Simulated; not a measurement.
# Ba2Si2Zn2, PBE: a self-consistent calculation at fixed positions

Program: an electronic-structure code (development build), plane waves with its own PAW datasets. The cell is strained, with displaced atoms. It was generated, and needn't be a real material.

## Input

Lengths are in Å, energies in eV and positions fractional. Keys for the starting density, mixing and convergence are left out.

```yaml
crystal:
  lattice:
    - [2.180944, 3.727104, -0.030706]
    - [-2.163842, 3.71723, 0.015119]
    - [-0.101145, -0.019863, 9.584956]
  atoms:
    - { symbol: Ba, position: [0.001221, 0.967189, 0.995198] }
    - { symbol: Ba, position: [0.01477, 0.995117, 0.502027] }
    - { symbol: Si, position: [0.338681, 0.337359, 0.242884] }
    - { symbol: Si, position: [0.663333, 0.690733, 0.76288] }
    - { symbol: Zn, position: [0.340368, 0.287674, 0.732923] }
    - { symbol: Zn, position: [0.637773, 0.645594, 0.243301] }
kpoints:
  mp_grid: { grid: [5, 5, 2], shift: [0.0, 0.0, 0.0] }
magnetization:
  spin_polarized: false
scf:
  occupations: { method: fermi_dirac }
  lower_state_search: "off"
hamiltonian:
  pseudopotentials: { kind: paw }
  xc: pbe
basis:
  ecutwfc: 420
```

## Result

- Free energy: -19810.5327 eV per cell, -3301.7554 eV per atom (its zero depends on the PAW datasets)
- Energy extrapolated to zero smearing: -19810.4934 eV per cell
- Valence electrons: 52
- k-points at the start of the run: 26
- Spin: not polarised

Electrons near each atom are the smooth valence density's integral over a sphere (radii in Å: Ba 1.40, Si 1.40, Zn 1.40). The spheres may overlap, only waves up to 11 Å⁻¹ are summed, and the values aren't ionic charges.

| Atom | Electrons |
|---|---|
| Ba 1 | 7.40 |
| Ba 2 | 7.39 |
| Si 3 | 3.31 |
| Si 4 | 3.32 |
| Zn 5 | 11.42 |
| Zn 6 | 11.41 |

Long-wave Fourier components of the smooth valence density, as the integral over the cell of the density times exp(-iG·r), in electrons:

| h k l | d, Å | Re | Im |
|---|---|---|---|
| 0 0 1 | 9.583 | -0.29 | 0.31 |
| 0 0 2 | 4.792 | -12.9 | -2.66 |
| 1 0 0 | 3.759 | -3.47 | -1.25 |
| 0 1 0 | 3.745 | -0.01 | -0.39 |
| 1 1 0 | 3.722 | -0.89 | -1.56 |
| 1 0 -1 | 3.524 | -11.6 | 0.33 |
| 0 1 1 | 3.507 | 12.9 | 6.01 |
| 1 0 1 | 3.476 | 12.0 | 2.79 |
| 1 1 -1 | 3.474 | 13.1 | 4.47 |
| 0 1 -1 | 3.469 | -13.2 | -1.79 |
| 1 1 1 | 3.465 | -12.3 | -4.48 |
| 0 0 3 | 3.194 | 1.21 | 0.89 |
| 1 0 -2 | 2.987 | 19.0 | -1.29 |
| 0 1 2 | 2.974 | 13.1 | 3.00 |

This state isn't known to be the ground state.
